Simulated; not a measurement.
# TlS2Co2, r2SCAN +U: a self-consistent calculation at fixed positions

Program: an electronic-structure code (development build), plane waves with its own PAW datasets. The cell is a known structure type with other elements put in, then strained and with its atoms displaced. It was generated, and needn't be a real material.

## Input

Lengths are in Å, energies in eV and positions fractional. Keys for the starting density, mixing and convergence are left out.

```yaml
crystal:
  lattice:
    - [-0.011676, 3.803572, -0.000683]
    - [3.880504, -0.011676, 0.042118]
    - [1.860542, 1.897146, -6.251623]
  atoms:
    - { symbol: Tl, position: [0.98425, 0.99263, 0.022576] }
    - { symbol: S, position: [0.315604, 0.360669, 0.294354] }
    - { symbol: S, position: [0.685586, 0.683287, 0.675081] }
    - { symbol: Co, position: [0.760333, 0.25134, 0.508357] }
    - { symbol: Co, position: [0.227475, 0.71368, 0.522966] }
kpoints:
  mp_grid: { grid: [5, 5, 3], shift: [0.0, 0.5, 0.5] }
magnetization:
  spin_polarized: true
scf:
  occupations: { method: fermi_dirac }
hamiltonian:
  pseudopotentials: { kind: paw }
  xc: r2scan
  hubbard:
    projectors: all-electron-ortho-atomic
    sites: [{ species: Co, l: d, u: 3.24, j: 0.63 }]
basis:
  ecutwfc: 500
```

## Result

- Free energy: -23532.7278 eV per cell, -4706.5456 eV per atom (its zero depends on the PAW datasets)
- Energy extrapolated to zero smearing: -23532.7113 eV per cell
- Valence electrons: 59
- k-points at the start of the run: 38
- Spin: collinear
- Total spin moment of the cell: about 0.4 μB

Electrons near each atom are the smooth valence density's integral over a sphere (radii in Å: Tl 1.40, S 1.32, Co 1.39). The spheres may overlap, only waves up to 11 Å⁻¹ are summed, and the values aren't ionic charges. The spin moments are the program's own, from other spheres that don't overlap.

| Atom | Electrons | Spin moment, μB |
|---|---|---|
| Tl 1 | 11.20 | 0.00 |
| S 2 | 5.55 | 0.05 |
| S 3 | 5.89 | 0.01 |
| Co 4 | 16.94 | 2.00 |
| Co 5 | 17.05 | -1.69 |

Long-wave Fourier components of the smooth valence density, as the integral over the cell of the density times exp(-iG·r), in electrons:

| h k l | d, Å | Re | Im |
|---|---|---|---|
| 0 0 1 | 6.271 | -23.9 | 1.17 |
| 0 1 0 | 3.730 | 1.37 | 0.59 |
| 0 1 1 | 3.683 | 6.06 | -0.63 |
| 1 0 1 | 3.640 | 1.72 | -0.69 |
| 1 0 0 | 3.640 | 8.22 | 0.92 |
| 0 0 2 | 3.136 | 28.0 | -7.80 |
| 0 1 -1 | 2.877 | 15.2 | 0.89 |
| 1 0 2 | 2.814 | 10.9 | -0.44 |
| 1 0 -1 | 2.813 | 7.41 | 0.61 |
| 0 1 2 | 2.812 | 10.1 | -1.17 |
| 1 -1 0 | 2.724 | -13.3 | 2.62 |
| 1 1 1 | 2.708 | -13.0 | -1.37 |
| 1 -1 1 | 2.514 | 27.3 | -4.51 |
| 1 1 0 | 2.500 | 25.4 | 4.39 |

This state isn't known to be the ground state.
